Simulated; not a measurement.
# Ni2Si2Nb2, r2SCAN: a self-consistent calculation at fixed positions

Program: an electronic-structure code (development build), plane waves with its own PAW datasets. The cell is a known structure type with other elements put in, at an estimated volume. It was generated, and needn't be a real material.

## Input

Lengths are in Å, energies in eV and positions fractional. Keys for the starting density, mixing and convergence are left out.

```yaml
crystal:
  lattice:
    - [3.53536239, 0.0, 0.0]
    - [1.76768119, -7.27518673, 0.0]
    - [0.0, 0.0, -3.36984504]
  atoms:
    - { symbol: Ni, position: [0.293, 0.414, 0.75] }
    - { symbol: Ni, position: [0.707, 0.586, 0.25] }
    - { symbol: Si, position: [0.46, 0.08, 0.75] }
    - { symbol: Si, position: [0.54, 0.92, 0.25] }
    - { symbol: Nb, position: [0.099, 0.802, 0.75] }
    - { symbol: Nb, position: [0.901, 0.198, 0.25] }
kpoints:
  mp_grid: { grid: [5, 3, 5], shift: [0.5, 0.0, 0.0] }
magnetization:
  spin_polarized: false
scf:
  occupations: { method: fermi_dirac }
  lower_state_search: "off"
hamiltonian:
  pseudopotentials: { kind: paw }
  xc: r2scan
basis:
  ecutwfc: 500
```

## Result

- Free energy: -22095.9307 eV per cell, -3682.6551 eV per atom (its zero depends on the PAW datasets)
- Energy extrapolated to zero smearing: -22095.8612 eV per cell
- Valence electrons: 70
- k-points at the start of the run: 24
- Spin: not polarised

Electrons near each atom are the smooth valence density's integral over a sphere (radii in Å: Ni 1.38, Si 1.40, Nb 1.40). The spheres may overlap, only waves up to 11 Å⁻¹ are summed, and the values aren't ionic charges.

| Atom | Electrons |
|---|---|
| Ni 1 | 17.49 |
| Ni 2 | 17.49 |
| Si 3 | 4.58 |
| Si 4 | 4.58 |
| Nb 5 | 11.41 |
| Nb 6 | 11.41 |

Long-wave Fourier components of the smooth valence density, as the integral over the cell of the density times exp(-iG·r), in electrons:

| h k l | d, Å | Re | Im |
|---|---|---|---|
| 0 1 0 | 7.275 | -16.3 | 0.00 |
| 0 2 0 | 3.638 | 2.89 | 0.00 |
| 1 0 0 | 3.435 | 1.91 | 0.00 |
| 1 1 0 | 3.435 | 1.91 | 0.00 |
| 0 1 1 | 3.058 | 2.27 | 0.00 |
| 0 1 -1 | 3.058 | -2.27 | 0.00 |
| 1 2 0 | 2.857 | 14.2 | 0.00 |
| 1 -1 0 | 2.857 | 14.2 | 0.00 |
| 0 2 1 | 2.472 | -27.2 | 0.00 |
| 0 2 -1 | 2.472 | 27.2 | 0.00 |
| 0 3 0 | 2.425 | -7.16 | 0.00 |
| 1 0 1 | 2.406 | 29.1 | 0.00 |
| 1 0 -1 | 2.406 | -29.1 | 0.00 |
| 1 1 1 | 2.406 | -29.1 | 0.00 |

This state isn't known to be the ground state. Spin polarisation was switched off, and a magnetic state may lie much lower.
